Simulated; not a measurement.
# S8Cs4Pd6Se, PBE: a self-consistent calculation at fixed positions

Program: an electronic-structure code (development build), plane waves with its own PAW datasets. The cell is a crystal's, with a point defect. It was generated, and needn't be a real material.

## Input

Lengths are in Å, energies in eV and positions fractional. Keys for the starting density, mixing and convergence are left out.

```yaml
crystal:
  lattice:
    - [6.390053, 7.21259, 5.575716]
    - [3.255913, -7.265088, -0.001881]
    - [3.193849, -0.029783, -5.532729]
  atoms:
    - { symbol: S, position: [0.278744, 0.468708, 0.978048] }
    - { symbol: S, position: [0.774259, 0.981512, 0.433365] }
    - { symbol: S, position: [0.105407, 0.303382, 0.460481] }
    - { symbol: S, position: [0.600737, 0.801728, 0.955015] }
    - { symbol: S, position: [0.23131, 0.025426, 0.572555] }
    - { symbol: S, position: [0.730429, 0.469311, 0.036143] }
    - { symbol: S, position: [0.375777, 0.157918, 0.008554] }
    - { symbol: S, position: [0.903628, 0.638079, 0.565934] }
    - { symbol: Cs, position: [0.087168, 0.724924, 0.059508] }
    - { symbol: Cs, position: [0.555391, 0.263736, 0.541118] }
    - { symbol: Cs, position: [0.423181, 0.72211, 0.393725] }
    - { symbol: Cs, position: [0.90057, 0.208958, 0.919932] }
    - { symbol: Pd, position: [0.239899, 0.237858, 0.210327], spin: 1.0 }
    - { symbol: Pd, position: [0.728411, 0.750216, 0.74863], spin: 1.0 }
    - { symbol: Pd, position: [0.984803, 0.99244, 0.518967], spin: 1.0 }
    - { symbol: Pd, position: [0.524458, 0.517038, 0.994715], spin: 1.0 }
    - { symbol: Pd, position: [0.249806, 0.238078, 0.766928], spin: 1.0 }
    - { symbol: Pd, position: [0.763138, 0.7502, 0.273687], spin: 1.0 }
    - { symbol: Se, position: [0.128189, 0.533769, 0.532775] }
kpoints:
  mp_grid: { grid: [2, 3, 3], shift: [0.0, 0.5, 0.5] }
magnetization:
  spin_polarized: true
scf:
  occupations: { method: fermi_dirac }
hamiltonian:
  pseudopotentials: { kind: paw }
  xc: pbe
total_charge: 1
basis:
  ecutwfc: 420
```

## Result

- Free energy: -77220.7446 eV per cell, -4064.2497 eV per atom (its zero depends on the PAW datasets)
- Energy extrapolated to zero smearing: -77220.6458 eV per cell
- Valence electrons: 207
- k-points at the start of the run: 10
- Spin: collinear, with every site's spin moment under 0.01 μB

Electrons near each atom are the smooth valence density's integral over a sphere (radii in Å: S 1.32, Cs 1.40, Pd 1.40, Se 1.40). The spheres may overlap, only waves up to 11 Å⁻¹ are summed, and the values aren't ionic charges.

| Atom | Electrons |
|---|---|
| S 1 | 5.59 |
| S 2 | 5.44 |
| S 3 | 5.89 |
| S 4 | 5.57 |
| S 5 | 5.33 |
| S 6 | 5.16 |
| S 7 | 5.49 |
| S 8 | 5.11 |
| Cs 9 | 6.70 |
| Cs 10 | 6.68 |
| Cs 11 | 6.69 |
| Cs 12 | 6.68 |
| Pd 13 | 17.52 |
| Pd 14 | 17.27 |
| Pd 15 | 17.28 |
| Pd 16 | 17.45 |
| Pd 17 | 17.77 |
| Pd 18 | 17.23 |
| Se 19 | 15.42 |

Long-wave Fourier components of the smooth valence density, as its integral over the cell times exp(-iG·r), in electrons:

| h k l | d, Å | Re | Im |
|---|---|---|---|
| 1 0 0 | 10.366 | 10.0 | -8.26 |
| 0 1 0 | 7.332 | -13.6 | 3.36 |
| 1 -1 0 | 7.244 | 83.7 | 7.95 |
| 0 0 1 | 6.226 | -9.21 | 6.00 |
| 1 0 -1 | 5.543 | -37.5 | 1.70 |
| 1 -1 -1 | 5.351 | 12.0 | -9.58 |
| 1 1 0 | 5.215 | -40.3 | 5.60 |
| 0 1 1 | 5.197 | -18.0 | -8.35 |
| 2 0 0 | 5.183 | -32.3 | -16.7 |
| 1 0 1 | 5.153 | -37.2 | 3.92 |
| 2 -1 0 | 5.122 | -8.55 | 16.4 |
| 2 -1 -1 | 4.409 | -34.5 | -9.99 |
| 0 1 -1 | 4.395 | -27.4 | -8.19 |
| 1 -1 1 | 4.272 | 11.4 | -6.01 |

This state isn't known to be the ground state.
